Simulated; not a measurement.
# Pb2Ni3S2, PBE: a self-consistent calculation at fixed positions

Program: an electronic-structure code (development build), plane waves with its own PAW datasets. The cell is strained, with displaced atoms. It was generated, and needn't be a real material.

## Input

Lengths are in Å, energies in eV and positions fractional. Keys for the starting density, mixing and convergence are left out.

```yaml
crystal:
  lattice:
    - [2.736669, -1.617777, -4.491703]
    - [-0.018143, 3.275523, -4.516941]
    - [2.679314, 1.563714, 4.475695]
  atoms:
    - { symbol: Pb, position: [0.003631, 0.981864, 0.995131] }
    - { symbol: Pb, position: [0.511041, 0.479256, 0.478845] }
    - { symbol: Ni, position: [0.503851, 0.004082, 0.509529] }
    - { symbol: Ni, position: [0.993392, 0.505737, 0.501574] }
    - { symbol: Ni, position: [0.030593, 0.960455, 0.470762] }
    - { symbol: S, position: [0.313042, 0.276338, 0.855379] }
    - { symbol: S, position: [0.742747, 0.726039, 0.131872] }
kpoints:
  mp_grid: { grid: [4, 4, 4], shift: [0.0, 0.0, 0.5] }
magnetization:
  spin_polarized: false
scf:
  occupations: { method: fermi_dirac }
  lower_state_search: "off"
hamiltonian:
  pseudopotentials: { kind: paw }
  xc: pbe
basis:
  ecutwfc: 420
```

## Result

- Free energy: -43137.5040 eV per cell, -6162.5006 eV per atom (its zero depends on the PAW datasets)
- Energy extrapolated to zero smearing: -43137.4436 eV per cell
- Valence electrons: 94
- k-points at the start of the run: 32
- Spin: not polarised

Electrons near each atom are the smooth valence density's integral over a sphere (radii in Å: Pb 1.40, Ni 1.38, S 1.32). The spheres may overlap, only waves up to 11 Å⁻¹ are summed, and the values aren't ionic charges.

| Atom | Electrons |
|---|---|
| Pb 1 | 12.11 |
| Pb 2 | 12.08 |
| Ni 3 | 17.86 |
| Ni 4 | 17.76 |
| Ni 5 | 18.02 |
| S 6 | 5.48 |
| S 7 | 5.51 |

Long-wave Fourier components of the smooth valence density, as its integral over the cell times exp(-iG·r), in electrons:

| h k l | d, Å | Re | Im |
|---|---|---|---|
| 0 1 0 | 4.597 | 14.0 | 3.90 |
| 1 0 0 | 4.496 | 13.7 | -1.18 |
| 1 1 -1 | 4.494 | 13.3 | 4.33 |
| 0 0 1 | 4.416 | -41.3 | -2.59 |
| 1 0 -1 | 3.919 | -1.89 | 4.34 |
| 0 1 -1 | 3.898 | -2.67 | -0.84 |
| 1 1 0 | 3.873 | -3.18 | 4.15 |
| 1 -1 0 | 2.807 | 3.76 | -9.80 |
| 1 2 -1 | 2.789 | 4.94 | -0.96 |
| 0 1 1 | 2.759 | 4.37 | -2.16 |
| 2 1 -1 | 2.751 | 5.09 | 2.63 |
| 1 1 -2 | 2.722 | 1.84 | -7.05 |
| 1 0 1 | 2.708 | 2.86 | -1.31 |
| 0 2 -1 | 2.390 | -36.5 | -2.57 |

This state isn't known to be the ground state.
